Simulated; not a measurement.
# W2Cl8S2, LDA: a self-consistent calculation at fixed positions

Program: an electronic-structure code (development build), plane waves with its own PAW datasets. The cell is strained, with displaced atoms. It was generated, and needn't be a real material.

## Input

Lengths are in Å, energies in eV and positions fractional. Keys for the starting density, mixing and convergence are left out.

```yaml
crystal:
  lattice:
    - [8.193143, 0.01205, 0.026723]
    - [-2.176091, 5.654971, -0.021537]
    - [-1.670995, -0.160355, 6.59955]
  atoms:
    - { symbol: W, position: [0.775995, 0.10518, 0.24853] }
    - { symbol: W, position: [0.182766, 0.854865, 0.756233] }
    - { symbol: Cl, position: [0.506969, 0.06918, 0.255938] }
    - { symbol: Cl, position: [0.471966, 0.926656, 0.720292] }
    - { symbol: Cl, position: [0.106011, 0.106853, 0.344759] }
    - { symbol: Cl, position: [0.930357, 0.875853, 0.666028] }
    - { symbol: S, position: [0.698373, 0.286407, 0.973695] }
    - { symbol: S, position: [0.290602, 0.71742, 0.031645] }
    - { symbol: Cl, position: [0.726662, 0.468303, 0.434955] }
    - { symbol: Cl, position: [0.269269, 0.570612, 0.541895] }
    - { symbol: Cl, position: [0.860856, 0.746776, 0.160391] }
    - { symbol: Cl, position: [0.099841, 0.264562, 0.827237] }
kpoints:
  mp_grid: { grid: [3, 3, 3], shift: [0.5, 0.0, 0.5] }
magnetization:
  spin_polarized: false
scf:
  occupations: { method: fermi_dirac, width: 0.0199 }
  lower_state_search: "off"
hamiltonian:
  pseudopotentials: { kind: paw }
  xc: lda
basis:
  ecutwfc: 420
```

## Result

- Free energy: -30347.6061 eV per cell, -2528.9672 eV per atom (its zero depends on the PAW datasets)
- Energy extrapolated to zero smearing: -30347.6024 eV per cell
- Valence electrons: 96
- k-points at the start of the run: 14
- Spin: not polarised

Electrons near each atom are the smooth valence density's integral over a sphere (radii in Å: W 1.40, Cl 1.28, S 1.32). The spheres may overlap, only waves up to 11 Å⁻¹ are summed, and the values aren't ionic charges.

| Atom | Electrons |
|---|---|
| W 1 | 12.42 |
| W 2 | 12.74 |
| Cl 3 | 6.36 |
| Cl 4 | 6.25 |
| Cl 5 | 6.14 |
| Cl 6 | 6.46 |
| S 7 | 5.25 |
| S 8 | 5.37 |
| Cl 9 | 6.12 |
| Cl 10 | 6.10 |
| Cl 11 | 6.12 |
| Cl 12 | 6.10 |

Long-wave Fourier components of the smooth valence density, as its integral over the cell times exp(-iG·r), in electrons:

| h k l | d, Å | Re | Im |
|---|---|---|---|
| 1 0 0 | 7.435 | 9.68 | -0.18 |
| 0 0 1 | 6.604 | -2.55 | -0.68 |
| 0 1 0 | 5.656 | 20.9 | 3.85 |
| 1 0 -1 | 5.643 | -27.0 | -3.06 |
| 1 -1 0 | 5.545 | -13.3 | -2.03 |
| 1 -1 -1 | 4.600 | -13.0 | 1.77 |
| 1 0 1 | 4.445 | 23.0 | 5.79 |
| 0 1 -1 | 4.353 | 17.1 | 0.76 |
| 0 1 1 | 4.241 | -11.8 | -2.41 |
| 1 -1 1 | 3.964 | 0.41 | -0.73 |
| 1 1 0 | 3.887 | 15.1 | 2.31 |
| 2 -1 0 | 3.781 | 21.7 | 0.44 |
| 2 0 0 | 3.717 | -15.5 | -4.24 |
| 2 -1 -1 | 3.649 | -0.54 | 1.89 |

This state isn't known to be the ground state.
